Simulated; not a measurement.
# Na2Ga2F8, LDA with spin-orbit coupling: a self-consistent calculation at fixed positions

Program: an electronic-structure code (development build), plane waves with its own PAW datasets. The cell is a known structure type with other elements put in, then strained and with its atoms displaced. It was generated, and needn't be a real material.

## Input

Lengths are in Å, energies in eV and positions fractional. Keys for the starting density, mixing and convergence are left out.

```yaml
crystal:
  lattice:
    - [3.613791, 3.256013, 0.016806]
    - [3.626052, -3.2694, 0.000472]
    - [-0.017164, -0.017716, -7.123626]
  atoms:
    - { symbol: Na, position: [0.653494, 0.345429, 0.744186] }
    - { symbol: Na, position: [0.35504, 0.659932, 0.250919] }
    - { symbol: Ga, position: [0.154846, 0.832257, 0.752418] }
    - { symbol: Ga, position: [0.83121, 0.152226, 0.251196] }
    - { symbol: F, position: [0.287362, 0.705766, 0.908479] }
    - { symbol: F, position: [0.723971, 0.28731, 0.407368] }
    - { symbol: F, position: [0.709179, 0.288978, 0.080374] }
    - { symbol: F, position: [0.291616, 0.713464, 0.59178] }
    - { symbol: F, position: [0.198367, 0.149302, 0.752332] }
    - { symbol: F, position: [0.814255, 0.870376, 0.249083] }
    - { symbol: F, position: [0.132967, 0.190792, 0.250317] }
    - { symbol: F, position: [0.859744, 0.810936, 0.750095] }
kpoints:
  mp_grid: { grid: [4, 4, 3], shift: [0.0, 0.5, 0.5] }
magnetization:
  noncollinear: true
  spin_orbit: true
scf:
  occupations: { method: fermi_dirac }
hamiltonian:
  pseudopotentials: { kind: paw_fr }
  xc: lda
basis:
  ecutwfc: 420
```

## Result

- Free energy: -16684.0637 eV per cell, -1390.3386 eV per atom (its zero depends on the PAW datasets)
- Energy extrapolated to zero smearing: -16684.0637 eV per cell
- Valence electrons: 100
- k-points at the start of the run: 24
- Spin: spinor wavefunctions, with every site's spin moment under 0.01 μB

Electrons near each atom are the smooth valence density's integral over a sphere (radii in Å: Na 1.40, Ga 1.40, F 0.96). The spheres may overlap, only waves up to 11 Å⁻¹ are summed, and the values aren't ionic charges.

| Atom | Electrons |
|---|---|
| Na 1 | 8.20 |
| Na 2 | 8.17 |
| Ga 3 | 20.89 |
| Ga 4 | 21.71 |
| F 5 | 7.17 |
| F 6 | 7.23 |
| F 7 | 7.01 |
| F 8 | 7.11 |
| F 9 | 6.88 |
| F 10 | 7.18 |
| F 11 | 6.98 |
| F 12 | 7.05 |

Long-wave Fourier components of the smooth valence density, as its integral over the cell times exp(-iG·r), in electrons:

| h k l | d, Å | Re | Im |
|---|---|---|---|
| 0 0 1 | 7.123 | 0.17 | 0.39 |
| 0 1 0 | 4.856 | 9.75 | 0.05 |
| 1 0 0 | 4.838 | 9.38 | 0.81 |
| 1 0 -1 | 4.015 | -20.6 | -0.35 |
| 0 1 1 | 4.013 | -19.7 | -1.67 |
| 0 1 -1 | 4.011 | 19.6 | 1.78 |
| 1 0 1 | 3.989 | 20.2 | -0.28 |
| 1 1 0 | 3.620 | 46.1 | 1.36 |
| 0 0 2 | 3.562 | -46.8 | 0.56 |
| 1 -1 0 | 3.263 | -11.5 | 1.17 |
| 1 1 -1 | 3.233 | 0.89 | 1.56 |
| 1 1 1 | 3.221 | -0.96 | -0.07 |
| 1 -1 -1 | 2.972 | -30.1 | -0.28 |
| 1 -1 1 | 2.961 | 30.5 | -0.61 |

This state isn't known to be the ground state.
